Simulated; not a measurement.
# Ge4Zr2, a composed functional: a self-consistent calculation at fixed positions

Program: an electronic-structure code (development build), plane waves with its own PAW datasets. The cell is strained, with displaced atoms. It was generated, and needn't be a real material.

## Input

Lengths are in Å, energies in eV and positions fractional. Keys for the starting density, mixing and convergence are left out.

```yaml
crystal:
  lattice:
    - [3.796573, -0.027473, -0.004511]
    - [1.952573, -7.606027, -0.002313]
    - [0.004476, -2.9e-05, -3.569913]
  atoms:
    - { symbol: Ge, position: [0.743278, 0.498209, 0.771012] }
    - { symbol: Ge, position: [0.239838, 0.499864, 0.261292] }
    - { symbol: Zr, position: [0.125688, 0.793678, 0.781824] }
    - { symbol: Zr, position: [0.903772, 0.214822, 0.232983] }
    - { symbol: Ge, position: [0.442464, 0.112467, 0.755083] }
    - { symbol: Ge, position: [0.590297, 0.874326, 0.251829] }
kpoints:
  mp_grid: { grid: [5, 3, 5], shift: [0.0, 0.0, 0.0] }
magnetization:
  spin_polarized: false
scf:
  occupations: { method: methfessel_paxton, width: 0.017 }
  lower_state_search: "off"
hamiltonian:
  pseudopotentials: { kind: paw }
  xc:
    exchange: { pbe: { weight: 1.0, kappa: 1.284, mu: 0.1852 } }
    correlation: pbe
basis:
  ecutwfc: 420
```

## Result

- Free energy: -25461.4264 eV per cell, -4243.5711 eV per atom (its zero depends on the PAW datasets)
- Energy extrapolated to zero smearing: -25461.4264 eV per cell
- Valence electrons: 80
- k-points at the start of the run: 38
- Spin: not polarised

Electrons near each atom are the smooth valence density's integral over a sphere (radii in Å: Ge 1.40, Zr 1.40). The spheres may overlap, only waves up to 11 Å⁻¹ are summed, and the values aren't ionic charges.

| Atom | Electrons |
|---|---|
| Ge 1 | 13.22 |
| Ge 2 | 13.19 |
| Zr 3 | 10.26 |
| Zr 4 | 10.23 |
| Ge 5 | 13.27 |
| Ge 6 | 13.31 |

Long-wave Fourier components of the smooth valence density, as its integral over the cell times exp(-iG·r), in electrons:

| h k l | d, Å | Re | Im |
|---|---|---|---|
| 0 1 0 | 7.592 | -1.81 | 0.49 |
| 0 2 0 | 3.796 | 10.0 | 1.12 |
| 1 1 0 | 3.695 | -8.89 | -0.17 |
| 1 0 0 | 3.671 | -7.69 | 0.93 |
| 0 0 1 | 3.570 | 3.08 | -0.17 |
| 0 1 -1 | 3.231 | -1.50 | -0.69 |
| 0 1 1 | 3.231 | 1.61 | 1.20 |
| 1 2 0 | 3.058 | -14.5 | 0.89 |
| 1 -1 0 | 3.016 | -12.2 | 1.30 |
| 0 2 -1 | 2.600 | -13.6 | -1.77 |
| 0 2 1 | 2.600 | 12.2 | 1.65 |
| 1 1 1 | 2.571 | 8.19 | 0.40 |
| 1 1 -1 | 2.564 | -5.89 | -3.49 |
| 1 0 1 | 2.562 | -2.76 | -1.11 |

This state isn't known to be the ground state.
